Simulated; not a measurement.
# Sn8Ru2Yb2, r2SCAN +U: a self-consistent calculation at fixed positions

Program: an electronic-structure code (development build), plane waves with its own PAW datasets. The cell is a known structure type with other elements put in, then strained and with its atoms displaced. It was generated, and needn't be a real material.

## Input

Lengths are in Å, energies in eV and positions fractional. Keys for the starting density, mixing and convergence are left out.

```yaml
crystal:
  lattice:
    - [0.003326, 6.729964, -0.040023]
    - [6.926222, 0.003326, -0.043585]
    - [3.50151, 3.400379, -5.842697]
  atoms:
    - { symbol: Sn, position: [0.686912, 0.535485, 0.270172] }
    - { symbol: Sn, position: [0.516406, 0.019027, 0.276651] }
    - { symbol: Sn, position: [0.033129, 0.224642, 0.265759] }
    - { symbol: Sn, position: [0.236018, 0.703671, 0.25645] }
    - { symbol: Sn, position: [0.798251, 0.290601, 0.72134] }
    - { symbol: Sn, position: [0.007877, 0.778049, 0.722231] }
    - { symbol: Sn, position: [0.47584, 0.966957, 0.74378] }
    - { symbol: Sn, position: [0.318419, 0.490934, 0.713001] }
    - { symbol: Ru, position: [0.24347, 0.239802, 0.507278] }
    - { symbol: Ru, position: [0.740538, 0.759274, 0.497188] }
    - { symbol: Yb, position: [0.995615, 0.997199, 0.005222] }
    - { symbol: Yb, position: [0.495947, 0.506096, 0.991064] }
kpoints:
  mp_grid: { grid: [3, 3, 3], shift: [0.5, 0.0, 0.0] }
magnetization:
  spin_polarized: false
scf:
  occupations: { method: fermi_dirac, width: 0.0375 }
hamiltonian:
  pseudopotentials: { kind: paw }
  xc: r2scan
  hubbard: { projectors: atomic, sites: [{ species: Yb, l: f, u_eff: 5.24 }] }
basis:
  ecutwfc: 500
```

## Result

- Free energy: -87703.4588 eV per cell, -7308.6216 eV per atom (its zero depends on the PAW datasets)
- Energy extrapolated to zero smearing: -87703.4536 eV per cell
- Valence electrons: 192
- k-points at the start of the run: 14
- Spin: not polarised

Electrons near each atom are the smooth valence density's integral over a sphere (radii in Å: Sn 1.40, Ru 1.40, Yb 1.40). The spheres may overlap, only waves up to 11 Å⁻¹ are summed, and the values aren't ionic charges.

| Atom | Electrons |
|---|---|
| Sn 1 | 12.30 |
| Sn 2 | 12.31 |
| Sn 3 | 12.27 |
| Sn 4 | 12.30 |
| Sn 5 | 12.27 |
| Sn 6 | 12.27 |
| Sn 7 | 12.32 |
| Sn 8 | 12.36 |
| Ru 9 | 15.11 |
| Ru 10 | 15.10 |
| Yb 11 | 22.34 |
| Yb 12 | 22.41 |

Eigenvalues of the Hubbard occupation matrices (for one spin):

- Yb 11 4f: 0.97 0.99 0.99 0.99 0.99 1.00 1.00
- Yb 12 4f: 0.97 0.99 0.99 0.99 0.99 1.00 1.00

Long-wave Fourier components of the smooth valence density, as its integral over the cell times exp(-iG·r), in electrons:

| h k l | d, Å | Re | Im |
|---|---|---|---|
| 0 1 1 | 5.980 | -0.04 | 0.56 |
| 0 1 0 | 5.914 | -0.74 | 4.03 |
| 1 0 1 | 5.851 | 1.00 | 0.14 |
| 0 0 1 | 5.800 | 2.25 | 0.52 |
| 1 0 0 | 5.792 | -5.25 | -3.87 |
| 1 1 1 | 4.829 | 39.1 | 5.26 |
| 1 -1 0 | 4.824 | 39.7 | 6.06 |
| 1 1 2 | 3.743 | 17.3 | -1.25 |
| 1 -1 -1 | 3.710 | 12.7 | 2.70 |
| 1 -1 1 | 3.708 | 18.8 | -2.84 |
| 1 1 0 | 3.680 | 19.5 | -4.10 |
| 0 2 1 | 3.463 | 30.6 | -0.65 |
| 0 1 2 | 3.394 | 1.90 | -0.08 |
| 1 0 2 | 3.370 | 0.03 | -3.89 |

This state isn't known to be the ground state.
